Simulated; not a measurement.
# N4Ca12Bi4, a composed functional: a self-consistent calculation at fixed positions

Program: an electronic-structure code (development build), plane waves with its own PAW datasets. The cell is a crystal's, with a point defect. It was generated, and needn't be a real material.

## Input

Lengths are in Å, energies in eV and positions fractional. Keys for the starting density, mixing and convergence are left out.

```yaml
crystal:
  lattice:
    - [4.881337, 4.913522, -4.954502]
    - [-5.044798, 5.113612, 4.991131]
    - [4.952528, -0.063416, 4.962277]
  atoms:
    - { symbol: "N", position: [0.220703, 0.248809, 0.490273] }
    - { symbol: "N", position: [0.757976, 0.762766, 0.501014] }
    - { symbol: "N", position: [0.486766, 0.975681, 0.953981] }
    - { symbol: "N", position: [0.031222, 0.535682, 0.989753] }
    - { symbol: Ca, position: [0.973491, 0.999198, 0.005199] }
    - { symbol: Bi, position: [0.475383, 0.493104, 0.988491] }
    - { symbol: Bi, position: [0.752819, 0.233044, 0.49686] }
    - { symbol: Bi, position: [0.243546, 0.769828, 0.516075] }
    - { symbol: Ca, position: [0.365582, 0.088909, 0.762124] }
    - { symbol: Ca, position: [0.901581, 0.670377, 0.768204] }
    - { symbol: Ca, position: [0.121905, 0.352329, 0.253727] }
    - { symbol: Bi, position: [0.663011, 0.896834, 0.258655] }
    - { symbol: Ca, position: [0.981789, 0.029047, 0.464343] }
    - { symbol: Ca, position: [0.499336, 0.513634, 0.527635] }
    - { symbol: Ca, position: [0.762586, 0.251974, 0.959207] }
    - { symbol: Ca, position: [0.217161, 0.744607, 0.068005] }
    - { symbol: Ca, position: [0.406648, 0.148923, 0.262971] }
    - { symbol: Ca, position: [0.881264, 0.609115, 0.272765] }
    - { symbol: Ca, position: [0.119761, 0.352355, 0.739479] }
    - { symbol: Ca, position: [0.649311, 0.913951, 0.743348] }
kpoints:
  mp_grid: { grid: [3, 2, 3], shift: [0.0, 0.0, 0.5] }
magnetization:
  spin_polarized: false
scf:
  occupations: { method: cold, width: 0.2059 }
  lower_state_search: "off"
hamiltonian:
  pseudopotentials: { kind: paw }
  xc: { exchange: { slater: 0.34, rpw86: 0.66 }, correlation: lda }
total_charge: 2
basis:
  ecutwfc: 420
```

## Result

- Free energy: -73168.3982 eV per cell, -3658.4199 eV per atom (its zero depends on the PAW datasets)
- Energy extrapolated to zero smearing: -73168.3860 eV per cell
- Valence electrons: 198
- k-points at the start of the run: 10
- Spin: not polarised

Electrons near each atom are the smooth valence density's integral over a sphere (radii in Å: N 1.02, Ca 1.40, Bi 1.40). The spheres may overlap, only waves up to 11 Å⁻¹ are summed, and the values aren't ionic charges.

| Atom | Electrons |
|---|---|
| N 1 | 4.76 |
| N 2 | 4.71 |
| N 3 | 4.70 |
| N 4 | 4.73 |
| Ca 5 | 8.55 |
| Bi 6 | 12.90 |
| Bi 7 | 13.02 |
| Bi 8 | 12.94 |
| Ca 9 | 8.64 |
| Ca 10 | 8.50 |
| Ca 11 | 8.62 |
| Bi 12 | 12.85 |
| Ca 13 | 8.67 |
| Ca 14 | 8.39 |
| Ca 15 | 8.44 |
| Ca 16 | 8.72 |
| Ca 17 | 8.41 |
| Ca 18 | 8.45 |
| Ca 19 | 8.55 |
| Ca 20 | 8.64 |

Long-wave Fourier components of the smooth valence density, as its integral over the cell times exp(-iG·r), in electrons:

| h k l | d, Å | Re | Im |
|---|---|---|---|
| 0 1 0 | 8.271 | 7.85 | 0.44 |
| 1 0 0 | 8.052 | 0.82 | 5.14 |
| 1 -1 0 | 7.024 | -4.42 | 10.5 |
| 0 0 1 | 7.010 | -7.58 | -2.98 |
| 0 1 -1 | 5.383 | -9.55 | 3.28 |
| 1 0 -1 | 5.329 | -6.18 | -0.59 |
| 0 1 1 | 5.312 | -5.73 | 0.59 |
| 1 0 1 | 5.246 | -1.25 | -5.12 |
| 1 1 0 | 5.011 | -7.27 | 12.3 |
| 1 -1 -1 | 4.967 | -8.64 | -0.42 |
| 1 -1 1 | 4.956 | -1.39 | -4.98 |
| 1 -2 0 | 4.289 | -15.8 | 9.25 |
| 2 -1 0 | 4.197 | -13.1 | 2.72 |
| 0 2 0 | 4.135 | -3.39 | 1.34 |

This state isn't known to be the ground state.
